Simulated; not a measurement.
# Y2Nb2O8, r2SCAN: a self-consistent calculation at fixed positions

Program: an electronic-structure code (development build), plane waves with its own PAW datasets. The cell is strained, with displaced atoms. It was generated, and needn't be a real material.

## Input

Lengths are in Å, energies in eV and positions fractional. Keys for the starting density, mixing and convergence are left out.

```yaml
crystal:
  lattice:
    - [-0.048882, 5.614867, 3.625621]
    - [3.864811, 0.03654, 3.687315]
    - [4.041652, 0.018425, -3.532228]
  atoms:
    - { symbol: "Y", position: [0.752251, 0.624137, 0.122924] }
    - { symbol: "Y", position: [0.25148, 0.380951, 0.865062] }
    - { symbol: Nb, position: [0.712071, 0.142482, 0.60793] }
    - { symbol: Nb, position: [0.291152, 0.851375, 0.408087] }
    - { symbol: O, position: [0.55413, 0.436992, 0.75886] }
    - { symbol: O, position: [0.552012, 0.016515, 0.283041] }
    - { symbol: O, position: [0.445015, 0.562375, 0.229473] }
    - { symbol: O, position: [0.423472, 5.3e-05, 0.725333] }
    - { symbol: O, position: [0.929074, 0.278603, 0.548383] }
    - { symbol: O, position: [0.921199, 0.796153, 0.868006] }
    - { symbol: O, position: [0.088285, 0.711378, 0.455073] }
    - { symbol: O, position: [0.071615, 0.201819, 0.130648] }
kpoints:
  mp_grid: { grid: [3, 4, 4], shift: [0.0, 0.5, 0.0] }
magnetization:
  spin_polarized: false
scf:
  occupations: { method: fermi_dirac }
  lower_state_search: "off"
hamiltonian:
  pseudopotentials: { kind: paw }
  xc: r2scan
basis:
  ecutwfc: 500
```

## Result

- Free energy: -21415.0682 eV per cell, -1784.5890 eV per atom (its zero depends on the PAW datasets)
- Energy extrapolated to zero smearing: -21415.0682 eV per cell
- Valence electrons: 96
- k-points at the start of the run: 24
- Spin: not polarised

Electrons near each atom are the smooth valence density's integral over a sphere (radii in Å: Y 1.40, Nb 1.40, O 0.95). The spheres may overlap, only waves up to 11 Å⁻¹ are summed, and the values aren't ionic charges.

| Atom | Electrons |
|---|---|
| Y 1 | 8.71 |
| Y 2 | 8.78 |
| Nb 3 | 11.74 |
| Nb 4 | 11.76 |
| O 5 | 5.78 |
| O 6 | 5.73 |
| O 7 | 5.73 |
| O 8 | 5.75 |
| O 9 | 5.71 |
| O 10 | 5.76 |
| O 11 | 5.78 |
| O 12 | 5.71 |

Long-wave Fourier components of the smooth valence density, as the integral over the cell of the density times exp(-iG·r), in electrons:

| h k l | d, Å | Re | Im |
|---|---|---|---|
| 1 0 0 | 5.605 | -5.97 | -1.12 |
| 0 0 1 | 4.836 | -8.73 | 1.37 |
| 1 1 0 | 4.831 | 3.35 | 0.03 |
| 1 0 -1 | 4.814 | 6.34 | 1.25 |
| 0 1 0 | 4.781 | 2.17 | -0.29 |
| 0 1 1 | 3.954 | 0.05 | 0.40 |
| 1 1 -1 | 3.611 | -0.78 | -0.01 |
| 1 1 1 | 3.252 | -27.0 | 0.15 |
| 1 -1 -1 | 3.210 | 25.1 | -0.72 |
| 2 1 0 | 3.077 | -6.45 | -0.56 |
| 1 0 1 | 3.071 | -2.61 | 1.26 |
| 2 0 -1 | 3.055 | 5.31 | 2.41 |
| 2 1 -1 | 3.043 | 24.6 | 1.14 |
| 1 -1 0 | 3.039 | -6.19 | -0.07 |

This state isn't known to be the ground state.
